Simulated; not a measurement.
# LaHg2, r2SCAN: a self-consistent calculation at fixed positions

Program: an electronic-structure code (development build), plane waves with its own PAW datasets. The cell matches entry 1523851 of the Crystallography Open Database, at 1.016 times its volume per atom.

## Input

Lengths are in Å, energies in eV and positions fractional. Keys for the starting density, mixing and convergence are left out.

```yaml
crystal:
  lattice:
    - [4.98379665, 0.0, 0.0]
    - [-2.49189832, 4.31609053, 0.0]
    - [0.0, 0.0, 3.65893905]
  atoms:
    - { symbol: La, position: [0.0, 0.0, 0.0] }
    - { symbol: Hg, position: [0.3333, 0.6667, 0.5] }
    - { symbol: Hg, position: [0.6666, 0.3333, 0.5] }
kpoints:
  mp_grid: { grid: [4, 4, 5], shift: [0.0, 0.0, 0.0] }
magnetization:
  spin_polarized: false
scf:
  occupations: { method: gaussian, width: 0.0108 }
hamiltonian:
  pseudopotentials: { kind: paw }
  xc: r2scan
basis:
  ecutwfc: 500
```

## Result

- Free energy: -33922.0536 eV per cell, -11307.3512 eV per atom (its zero depends on the PAW datasets)
- Energy extrapolated to zero smearing: -33922.0534 eV per cell
- Valence electrons: 51
- k-points at the start of the run: 21
- Spin: not polarised

Electrons near each atom are the smooth valence density's integral over a sphere (radii in Å: La 1.40, Hg 1.40). The spheres may overlap, only waves up to 11 Å⁻¹ are summed, and the values aren't ionic charges.

| Atom | Electrons |
|---|---|
| La 1 | 8.17 |
| Hg 2 | 18.70 |
| Hg 3 | 18.70 |

Long-wave Fourier components of the smooth valence density, as its integral over the cell times exp(-iG·r), in electrons:

| h k l | d, Å | Re | Im |
|---|---|---|---|
| 1 0 0 | 4.316 | -9.38 | 0.00 |
| 1 -1 0 | 4.316 | -9.38 | 0.00 |
| 0 1 0 | 4.316 | -9.37 | 0.00 |
| 0 0 1 | 3.659 | -23.6 | 0.00 |
| 1 0 1 | 2.791 | 15.2 | 0.00 |
| 1 0 -1 | 2.791 | 15.2 | 0.00 |
| 1 -1 1 | 2.791 | 15.2 | 0.00 |
| 1 -1 -1 | 2.791 | 15.2 | 0.00 |
| 0 1 1 | 2.791 | 15.2 | 0.00 |
| 0 1 -1 | 2.791 | 15.2 | 0.00 |
| 2 -1 0 | 2.492 | 23.5 | 0.01 |
| 1 1 0 | 2.492 | 23.5 | 0.01 |
| 1 -2 0 | 2.492 | 23.5 | 0.01 |
| 2 0 0 | 2.158 | -6.81 | -0.01 |

This state isn't known to be the ground state.
